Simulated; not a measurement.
# CuVO2, PBE: a self-consistent calculation at fixed positions

Program: an electronic-structure code (development build), plane waves with its own PAW datasets. The cell is a known structure type with other elements put in, at an estimated volume. It was generated, and needn't be a real material.

## Input

Lengths are in Å, energies in eV and positions fractional. Keys for the starting density, mixing and convergence are left out.

```yaml
crystal:
  lattice:
    - [0.7877867, -2.99965451, 0.0]
    - [0.0, 1.6032709, -2.65482521]
    - [5.31702453, 2.99965451, 0.0]
  atoms:
    - { symbol: Cu, position: [0.0, 0.0, 0.0], spin: 1, spin_axis: [1.0, 0.0, 0.0] }
    - { symbol: V, position: [0.5, 0.5, 0.5], spin: 2, spin_axis: [1.0, 0.0, 0.0] }
    - { symbol: O, position: [0.11111, 0.88889, 0.33333] }
    - { symbol: O, position: [0.88889, 0.11111, 0.66667] }
kpoints:
  mp_grid: { grid: [7, 7, 3], shift: [0.0, 0.0, 0.5] }
magnetization:
  noncollinear: true
  spin_orbit: false
  spin_spiral: { q: [0.0, 0.0, 0.0] }
scf:
  occupations: { method: gaussian, width: 0.0142 }
hamiltonian:
  pseudopotentials: { kind: paw }
  xc: pbe
basis:
  ecutwfc: 420
```

## Result

- Free energy: -10673.5375 eV per cell, -2668.3844 eV per atom (its zero depends on the PAW datasets)
- Energy extrapolated to zero smearing: -10673.5370 eV per cell
- Valence electrons: 44
- k-points at the start of the run: 44
- Spin: spinor wavefunctions

Electrons near each atom are the smooth valence density's integral over a sphere (radii in Å: Cu 1.40, V 1.40, O 0.95). The spheres may overlap, only waves up to 11 Å⁻¹ are summed, and the values aren't ionic charges. The spin moments are the program's own, under a smooth weight round each atom that overlaps its neighbours', so an atom can show some of a neighbour's spin and they needn't add up to the total. Each is in the spiral's frame at its atom.

| Atom | Electrons | Spin moment (x, y, z), μB |
|---|---|---|
| Cu 1 | 18.58 | 0.04, 0.00, 0.00 |
| V 2 | 12.64 | 1.66, 0.00, 0.00 |
| O 3 | 5.72 | 0.20, 0.00, 0.00 |
| O 4 | 5.72 | 0.20, 0.00, 0.00 |

Long-wave Fourier components of the smooth valence density, as its integral over the cell times exp(-iG·r), in electrons:

| h k l | d, Å | Re | Im |
|---|---|---|---|
| 0 0 1 | 5.836 | 0.70 | 0.00 |
| 0 0 2 | 2.918 | 18.1 | 0.00 |
| 1 0 0 | 2.655 | 12.4 | 0.00 |
| 1 -1 -1 | 2.655 | 12.4 | 0.00 |
| 0 1 0 | 2.655 | 12.4 | 0.00 |
| 1 0 -1 | 2.568 | 22.2 | 0.00 |
| 1 -1 0 | 2.568 | 22.1 | 0.00 |
| 0 1 1 | 2.568 | 22.2 | 0.00 |
| 1 0 1 | 2.289 | 12.5 | 0.00 |
| 0 1 -1 | 2.289 | 12.5 | 0.00 |
| 1 -1 -2 | 2.289 | 12.5 | 0.00 |
| 1 0 -2 | 2.131 | -0.36 | 0.00 |
| 0 1 2 | 2.131 | -0.36 | 0.00 |
| 1 -1 1 | 2.131 | -0.31 | 0.00 |

This state isn't known to be the ground state.
